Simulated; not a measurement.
# Tl4In2Hf2S8, r2SCAN: a self-consistent calculation at fixed positions

Program: an electronic-structure code (development build), plane waves with its own PAW datasets. The cell is a slab in vacuum. It was generated, and needn't be a real material.

## Input

Lengths are in Å, energies in eV and positions fractional. Keys for the starting density, mixing and convergence are left out.

```yaml
crystal:
  lattice:
    - [8.168325, 0.0, 0.0]
    - [-4.006299, 7.728062, 0.0]
    - [0.0, 0.0, 22.06157433]
  atoms:
    - { symbol: Tl, position: [0.765164, 0.721061, 0.60914527] }
    - { symbol: Tl, position: [0.247193, 0.731511, 0.61471471] }
    - { symbol: Tl, position: [0.408933, 0.608424, 0.4693262] }
    - { symbol: Tl, position: [0.917311, 0.626124, 0.47630893] }
    - { symbol: In, position: [0.727754, 0.262125, 0.61380285] }
    - { symbol: In, position: [0.435784, 0.068682, 0.47234854] }
    - { symbol: Hf, position: [0.208991, 0.230785, 0.61178335] }
    - { symbol: Hf, position: [0.97456, 0.125241, 0.47580679] }
    - { symbol: S, position: [0.215064, 0.224925, 0.39369149] }
    - { symbol: S, position: [0.116591, 0.01614, 0.5373727] }
    - { symbol: S, position: [0.815222, 0.842368, 0.39544609] }
    - { symbol: S, position: [0.085707, 0.400955, 0.54248731] }
    - { symbol: S, position: [0.563, 0.438962, 0.55287371] }
    - { symbol: S, position: [0.280712, 0.828022, 0.38528529] }
    - { symbol: S, position: [0.672851, 0.988952, 0.53206379] }
    - { symbol: S, position: [0.781285, 0.257256, 0.42189313] }
kpoints:
  mp_grid: { grid: [3, 3, 1], shift: [0.0, 0.0, 0.0] }
magnetization:
  spin_polarized: false
scf:
  occupations: { method: fermi_dirac }
  lower_state_search: "off"
hamiltonian:
  pseudopotentials: { kind: paw }
  xc: r2scan
efield:
  axis: 3
  dipole_correction: true
basis:
  ecutwfc: 500
```

## Result

- Free energy: -95772.5507 eV per cell, -5985.7844 eV per atom (its zero depends on the PAW datasets)
- Energy extrapolated to zero smearing: -95772.3596 eV per cell
- Valence electrons: 178
- k-points at the start of the run: 5
- Spin: not polarised

Electrons near each atom are the smooth valence density's integral over a sphere (radii in Å: Tl 1.40, In 1.40, Hf 1.40, S 1.32). The spheres may overlap, only waves up to 11 Å⁻¹ are summed, and the values aren't ionic charges.

| Atom | Electrons |
|---|---|
| Tl 1 | 11.23 |
| Tl 2 | 11.12 |
| Tl 3 | 11.14 |
| Tl 4 | 11.14 |
| In 5 | 11.27 |
| In 6 | 11.19 |
| Hf 7 | 23.76 |
| Hf 8 | 24.05 |
| S 9 | 5.09 |
| S 10 | 5.65 |
| S 11 | 4.98 |
| S 12 | 5.33 |
| S 13 | 5.26 |
| S 14 | 4.96 |
| S 15 | 5.31 |
| S 16 | 5.13 |

Long-wave Fourier components of the smooth valence density, as its integral over the cell times exp(-iG·r), in electrons:

| h k l | d, Å | Re | Im |
|---|---|---|---|
| 0 0 1 | 22.062 | -154 | 22.9 |
| 0 0 2 | 11.031 | 94.4 | -30.7 |
| 0 1 0 | 7.728 | 16.5 | -25.9 |
| 0 0 3 | 7.354 | -29.3 | 17.7 |
| 0 1 1 | 7.293 | -6.32 | 16.0 |
| 0 1 -1 | 7.293 | -24.4 | 29.2 |
| 1 0 0 | 7.252 | 23.4 | -12.3 |
| 1 -1 0 | 7.192 | 22.6 | 12.7 |
| 1 0 1 | 6.889 | -15.7 | 9.24 |
| 1 0 -1 | 6.889 | -26.9 | 8.09 |
| 1 -1 1 | 6.838 | -17.0 | -6.04 |
| 1 -1 -1 | 6.838 | -21.8 | -19.5 |
| 0 1 2 | 6.329 | -0.40 | -3.91 |
| 0 1 -2 | 6.329 | 25.5 | -24.9 |

This state isn't known to be the ground state.
